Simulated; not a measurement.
# CdTe3, r2SCAN: a self-consistent calculation at fixed positions

Program: an electronic-structure code (development build), plane waves with its own PAW datasets. The cell is a known structure type with other elements put in, at an estimated volume, with no exact symmetry. It was generated, and needn't be a real material.

## Input

Lengths are in Å, energies in eV and positions fractional. Keys for the starting density, mixing and convergence are left out.

```yaml
crystal:
  lattice:
    - [6.04486973, -0.04192498, -0.01203143]
    - [-0.04192498, 5.9410973, -0.0762451]
    - [-0.01203143, -0.0762451, 5.98223979]
  atoms:
    - { symbol: Cd, position: [0.9403, 0.005736, 0.968297] }
    - { symbol: Te, position: [0.463529, 0.99069, 0.514789] }
    - { symbol: Te, position: [0.007029, 0.527821, 0.533505] }
    - { symbol: Te, position: [0.521633, 0.509143, 0.96941] }
kpoints:
  mp_grid: { grid: [3, 3, 3], shift: [0.0, 0.5, 0.5] }
magnetization:
  spin_polarized: false
scf:
  occupations: { method: fermi_dirac }
  lower_state_search: "off"
hamiltonian:
  pseudopotentials: { kind: paw }
  xc: r2scan
basis:
  ecutwfc: 500
```

## Result

- Free energy: -29247.7340 eV per cell, -7311.9335 eV per atom (its zero depends on the PAW datasets)
- Energy extrapolated to zero smearing: -29247.5936 eV per cell
- Valence electrons: 68
- k-points at the start of the run: 14
- Spin: not polarised

Electrons near each atom are the smooth valence density's integral over a sphere (radii in Å: Cd 1.40, Te 1.40). The spheres may overlap, only waves up to 11 Å⁻¹ are summed, and the values aren't ionic charges.

| Atom | Electrons |
|---|---|
| Cd 1 | 18.40 |
| Te 2 | 13.77 |
| Te 3 | 13.77 |
| Te 4 | 13.77 |

Long-wave Fourier components of the smooth valence density, as its integral over the cell times exp(-iG·r), in electrons:

| h k l | d, Å | Re | Im |
|---|---|---|---|
| 1 0 0 | 6.044 | 3.27 | 4.64 |
| 0 0 1 | 5.981 | 3.82 | 10.3 |
| 0 1 0 | 5.939 | 4.26 | 3.32 |
| 0 1 -1 | 4.269 | 4.16 | -2.18 |
| 1 -1 0 | 4.266 | 3.02 | 1.89 |
| 1 0 -1 | 4.260 | 4.02 | 8.44 |
| 1 0 1 | 4.242 | 1.84 | 12.7 |
| 1 1 0 | 4.207 | 3.68 | 2.25 |
| 0 1 1 | 4.161 | 3.13 | -3.01 |
| 1 -1 1 | 3.499 | 43.3 | 9.58 |
| 1 1 -1 | 3.476 | 44.3 | 1.91 |
| 1 -1 -1 | 3.448 | 44.0 | 6.46 |
| 1 1 1 | 3.407 | 42.1 | 5.12 |
| 2 0 0 | 3.022 | 36.6 | 10.0 |

This state isn't known to be the ground state.
